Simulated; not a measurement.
# Fe2Ni4Se8, PBE: a self-consistent calculation at fixed positions

Program: an electronic-structure code (development build), plane waves with its own PAW datasets. The cell is a known structure type with other elements put in, at an estimated volume. It was generated, and needn't be a real material.

## Input

Lengths are in Å, energies in eV and positions fractional. Keys for the starting density, mixing and convergence are left out.

```yaml
crystal:
  lattice:
    - [0.0, 5.0149, 5.0149]
    - [5.0149, 0.0, 5.0149]
    - [5.0149, 5.0149, 0.0]
  atoms:
    - { symbol: Fe, position: [0.125, 0.125, 0.125] }
    - { symbol: Fe, position: [0.875, 0.875, 0.875] }
    - { symbol: Ni, position: [0.5, 0.5, 0.5] }
    - { symbol: Ni, position: [0.0, 0.5, 0.5] }
    - { symbol: Ni, position: [0.5, 0.5, 0.0] }
    - { symbol: Ni, position: [0.5, 0.0, 0.5] }
    - { symbol: Se, position: [0.259, 0.259, 0.259] }
    - { symbol: Se, position: [0.277, 0.741, 0.741] }
    - { symbol: Se, position: [0.259, 0.259, 0.723] }
    - { symbol: Se, position: [0.741, 0.277, 0.741] }
    - { symbol: Se, position: [0.723, 0.259, 0.259] }
    - { symbol: Se, position: [0.741, 0.741, 0.741] }
    - { symbol: Se, position: [0.259, 0.723, 0.259] }
    - { symbol: Se, position: [0.741, 0.741, 0.277] }
kpoints:
  mp_grid: { grid: [3, 3, 3], shift: [0.0, 0.0, 0.0] }
magnetization:
  spin_polarized: false
scf:
  occupations: { method: gaussian, width: 0.1811 }
  lower_state_search: "off"
hamiltonian:
  pseudopotentials: { kind: paw }
  xc: pbe
basis:
  ecutwfc: 420
```

## Result

- Free energy: -76075.7132 eV per cell, -5433.9795 eV per atom (its zero depends on the PAW datasets)
- Energy extrapolated to zero smearing: -76075.6224 eV per cell
- Valence electrons: 232
- k-points at the start of the run: 4
- Spin: not polarised

Electrons near each atom are the smooth valence density's integral over a sphere (radii in Å: Fe 1.40, Ni 1.38, Se 1.40). The spheres may overlap, only waves up to 11 Å⁻¹ are summed, and the values aren't ionic charges.

| Atom | Electrons |
|---|---|
| Fe 1 | 15.80 |
| Fe 2 | 15.80 |
| Ni 3 | 17.90 |
| Ni 4 | 17.90 |
| Ni 5 | 17.90 |
| Ni 6 | 17.90 |
| Se 7 | 15.12 |
| Se 8 | 15.12 |
| Se 9 | 15.12 |
| Se 10 | 15.12 |
| Se 11 | 15.12 |
| Se 12 | 15.12 |
| Se 13 | 15.12 |
| Se 14 | 15.12 |

Long-wave Fourier components of the smooth valence density, as its integral over the cell times exp(-iG·r), in electrons:

| h k l | d, Å | Re | Im |
|---|---|---|---|
| 0 0 1 | 5.791 | -22.2 | 0.00 |
| 0 1 0 | 5.791 | -22.2 | 0.00 |
| 1 0 0 | 5.791 | -22.2 | 0.00 |
| 1 1 1 | 5.791 | 22.2 | 0.00 |
| 1 2 1 | 3.546 | -26.0 | 0.00 |
| 2 1 1 | 3.546 | -26.0 | 0.00 |
| 0 1 -1 | 3.546 | 26.0 | 0.00 |
| 1 0 -1 | 3.546 | 26.0 | 0.00 |
| 1 1 2 | 3.546 | -26.0 | 0.00 |
| 1 -1 0 | 3.546 | 26.0 | 0.00 |
| 0 1 2 | 3.024 | -41.0 | 0.00 |
| 0 2 1 | 3.024 | -41.0 | 0.00 |
| 1 0 2 | 3.024 | -41.0 | 0.00 |
| 1 1 -1 | 3.024 | 41.0 | 0.00 |

This state isn't known to be the ground state.
